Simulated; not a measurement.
# Ca2Se2, a composed functional: a self-consistent calculation at fixed positions

Program: an electronic-structure code (development build), plane waves with its own PAW datasets. The cell is disordered. It was generated, and needn't be a real material.

## Input

Lengths are in Å, energies in eV and positions fractional. Keys for the starting density, mixing and convergence are left out.

```yaml
crystal:
  lattice:
    - [4.653231, -0.114494, -0.331095]
    - [-0.288802, 4.671464, -0.37538]
    - [0.790316, -0.166416, 5.027024]
  atoms:
    - { symbol: Ca, position: [0.089058, 0.411164, 0.234095] }
    - { symbol: Ca, position: [0.553932, 0.364192, 0.69119] }
    - { symbol: Se, position: [0.956827, 0.899461, 0.746604] }
    - { symbol: Se, position: [0.42561, 0.905651, 0.033818] }
kpoints:
  mp_grid: { grid: [4, 4, 4], shift: [0.5, 0.0, 0.0] }
magnetization:
  spin_polarized: false
scf:
  occupations: { method: fermi_dirac, width: 0.0408 }
  lower_state_search: "off"
hamiltonian:
  pseudopotentials: { kind: paw }
  xc: { exchange: r2scan, correlation: pbesol }
basis:
  ecutwfc: 500
```

## Result

- Free energy: -14621.4328 eV per cell, -3655.3582 eV per atom (its zero depends on the PAW datasets)
- Energy extrapolated to zero smearing: -14621.4289 eV per cell
- Valence electrons: 52
- k-points at the start of the run: 32
- Spin: not polarised

Electrons near each atom are the smooth valence density's integral over a sphere (radii in Å: Ca 1.40, Se 1.40). The spheres may overlap, only waves up to 11 Å⁻¹ are summed, and the values aren't ionic charges.

| Atom | Electrons |
|---|---|
| Ca 1 | 8.37 |
| Ca 2 | 8.41 |
| Se 3 | 15.04 |
| Se 4 | 15.10 |

Long-wave Fourier components of the smooth valence density, as its integral over the cell times exp(-iG·r), in electrons:

| h k l | d, Å | Re | Im |
|---|---|---|---|
| 0 0 1 | 5.039 | 11.2 | 10.4 |
| 0 1 0 | 4.649 | 11.2 | 6.22 |
| 1 0 0 | 4.638 | 0.21 | -3.92 |
| 0 1 -1 | 3.631 | 15.2 | -1.30 |
| 1 0 1 | 3.551 | -17.9 | -3.49 |
| 1 -1 0 | 3.406 | -1.07 | -2.94 |
| 1 0 -1 | 3.289 | 1.42 | -9.29 |
| 0 1 1 | 3.237 | 5.59 | 15.8 |
| 1 1 0 | 3.174 | 0.75 | 1.87 |
| 1 -1 1 | 3.026 | 2.20 | 20.8 |
| 1 1 -1 | 2.717 | 5.11 | -26.3 |
| 1 1 1 | 2.654 | -18.9 | 6.70 |
| 1 -1 -1 | 2.654 | -23.3 | -11.9 |
| 0 0 2 | 2.520 | -9.16 | -8.64 |

This state isn't known to be the ground state.
